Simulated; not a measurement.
# BaSnAg2S4, PBE: a self-consistent calculation at fixed positions

Program: an electronic-structure code (development build), plane waves with its own PAW datasets. The cell matches entry 1509717 of the Crystallography Open Database, at 0.987 times its volume per atom.

## Input

Lengths are in Å, energies in eV and positions fractional. Keys for the starting density, mixing and convergence are left out.

```yaml
crystal:
  lattice:
    - [-3.547572, 4.040359, 3.411682]
    - [3.547572, -4.040359, 3.411682]
    - [3.547572, 4.040359, -3.411682]
  atoms:
    - { symbol: Ba, position: [0.0, 0.0, 0.0] }
    - { symbol: Sn, position: [0.5, 0.0, 0.5] }
    - { symbol: Ag, position: [0.2041, 0.5, 0.7041] }
    - { symbol: Ag, position: [0.7959, 0.5, 0.2959] }
    - { symbol: S, position: [0.5335, 0.3959, 0.5262] }
    - { symbol: S, position: [0.8697, 0.0073, 0.4738] }
    - { symbol: S, position: [0.4665, 0.9927, 0.8624] }
    - { symbol: S, position: [0.1303, 0.6041, 0.1376] }
kpoints:
  mp_grid: { grid: [4, 4, 4], shift: [0.0, 0.0, 0.0] }
magnetization:
  spin_polarized: false
scf:
  occupations: { method: fermi_dirac }
  lower_state_search: "off"
hamiltonian:
  pseudopotentials: { kind: paw }
  xc: pbe
basis:
  ecutwfc: 420
```

## Result

- Free energy: -30769.2152 eV per cell, -3846.1519 eV per atom (its zero depends on the PAW datasets)
- Energy extrapolated to zero smearing: -30769.2139 eV per cell
- Valence electrons: 86
- k-points at the start of the run: 18
- Spin: not polarised

Electrons near each atom are the smooth valence density's integral over a sphere (radii in Å: Ba 1.40, Sn 1.40, Ag 1.40, S 1.32). The spheres may overlap, only waves up to 11 Å⁻¹ are summed, and the values aren't ionic charges.

| Atom | Electrons |
|---|---|
| Ba 1 | 7.33 |
| Sn 2 | 12.48 |
| Ag 3 | 18.03 |
| Ag 4 | 18.03 |
| S 5 | 5.39 |
| S 6 | 5.39 |
| S 7 | 5.39 |
| S 8 | 5.39 |

Long-wave Fourier components of the smooth valence density, as its integral over the cell times exp(-iG·r), in electrons:

| h k l | d, Å | Re | Im |
|---|---|---|---|
| 0 0 1 | 5.332 | -17.2 | 0.00 |
| 1 -1 0 | 5.332 | -17.2 | 0.00 |
| 0 1 -1 | 5.213 | 2.00 | 0.00 |
| 1 0 0 | 5.213 | 2.00 | 0.00 |
| 0 1 0 | 4.918 | -13.1 | 0.00 |
| 1 0 -1 | 4.918 | -13.1 | 0.00 |
| 1 -1 1 | 4.040 | -17.8 | 0.00 |
| 1 -1 -1 | 3.548 | 31.4 | 0.00 |
| 1 1 -1 | 3.412 | 30.1 | 0.00 |
| 0 1 -2 | 3.122 | 33.1 | -8.73 |
| 1 0 1 | 3.122 | 33.1 | -8.73 |
| 1 -2 1 | 3.122 | 33.1 | -8.73 |
| 2 -1 0 | 3.122 | 33.1 | 8.73 |
| 0 1 1 | 2.933 | 3.57 | 5.54 |

This state isn't known to be the ground state.
